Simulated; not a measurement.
# Ge2ThRu2, PBE: a self-consistent calculation at fixed positions

Program: an electronic-structure code (development build), plane waves with its own PAW datasets. The cell is strained, with displaced atoms. It was generated, and needn't be a real material.

## Input

Lengths are in Å, energies in eV and positions fractional. Keys for the starting density, mixing and convergence are left out.

```yaml
crystal:
  lattice:
    - [0.118051, 4.19368, -0.083606]
    - [4.021072, 0.118051, 0.100838]
    - [1.952003, 2.253334, -5.136909]
  atoms:
    - { symbol: Ge, position: [0.392208, 0.389354, 0.246962] }
    - { symbol: Ge, position: [0.599474, 0.633159, 0.749573] }
    - { symbol: Th, position: [0.016445, 0.016362, 0.98828] }
    - { symbol: Ru, position: [0.732262, 0.250377, 0.514129] }
    - { symbol: Ru, position: [0.251959, 0.76593, 0.494938] }
kpoints:
  mp_grid: { grid: [5, 5, 4], shift: [0.0, 0.5, 0.5] }
magnetization:
  spin_polarized: true
scf:
  occupations: { method: cold, width: 0.2615 }
hamiltonian:
  pseudopotentials: { kind: paw }
  xc: pbe
basis:
  ecutwfc: 420
```

## Result

- Free energy: -33583.5469 eV per cell, -6716.7094 eV per atom (its zero depends on the PAW datasets)
- Energy extrapolated to zero smearing: -33583.5468 eV per cell
- Valence electrons: 72
- k-points at the start of the run: 50
- Spin: collinear, with every site's spin moment under 0.01 μB

Electrons near each atom are the smooth valence density's integral over a sphere (radii in Å: Ge 1.40, Th 1.40, Ru 1.40). The spheres may overlap, only waves up to 11 Å⁻¹ are summed, and the values aren't ionic charges.

| Atom | Electrons |
|---|---|
| Ge 1 | 13.59 |
| Ge 2 | 13.73 |
| Th 3 | 8.58 |
| Ru 4 | 15.49 |
| Ru 5 | 15.47 |

Long-wave Fourier components of the smooth valence density, as the integral over the cell of the density times exp(-iG·r), in electrons:

| h k l | d, Å | Re | Im |
|---|---|---|---|
| 0 0 1 | 5.138 | -18.7 | 1.36 |
| 1 0 1 | 3.933 | -7.52 | -0.69 |
| 1 0 0 | 3.822 | -13.1 | -1.14 |
| 0 1 0 | 3.802 | -8.84 | 0.47 |
| 0 1 1 | 3.676 | -9.27 | 0.72 |
| 1 1 1 | 2.986 | 3.53 | -0.57 |
| 1 -1 0 | 2.815 | 3.58 | -0.05 |
| 1 0 2 | 2.706 | 18.4 | 0.81 |
| 0 1 -1 | 2.671 | 13.3 | -1.48 |
| 1 0 -1 | 2.599 | 15.3 | -0.16 |
| 1 1 0 | 2.590 | 21.9 | -0.69 |
| 1 1 2 | 2.573 | 16.7 | -1.07 |
| 0 0 2 | 2.569 | 1.08 | -0.93 |
| 0 1 2 | 2.544 | 13.7 | -0.36 |

This state isn't known to be the ground state.
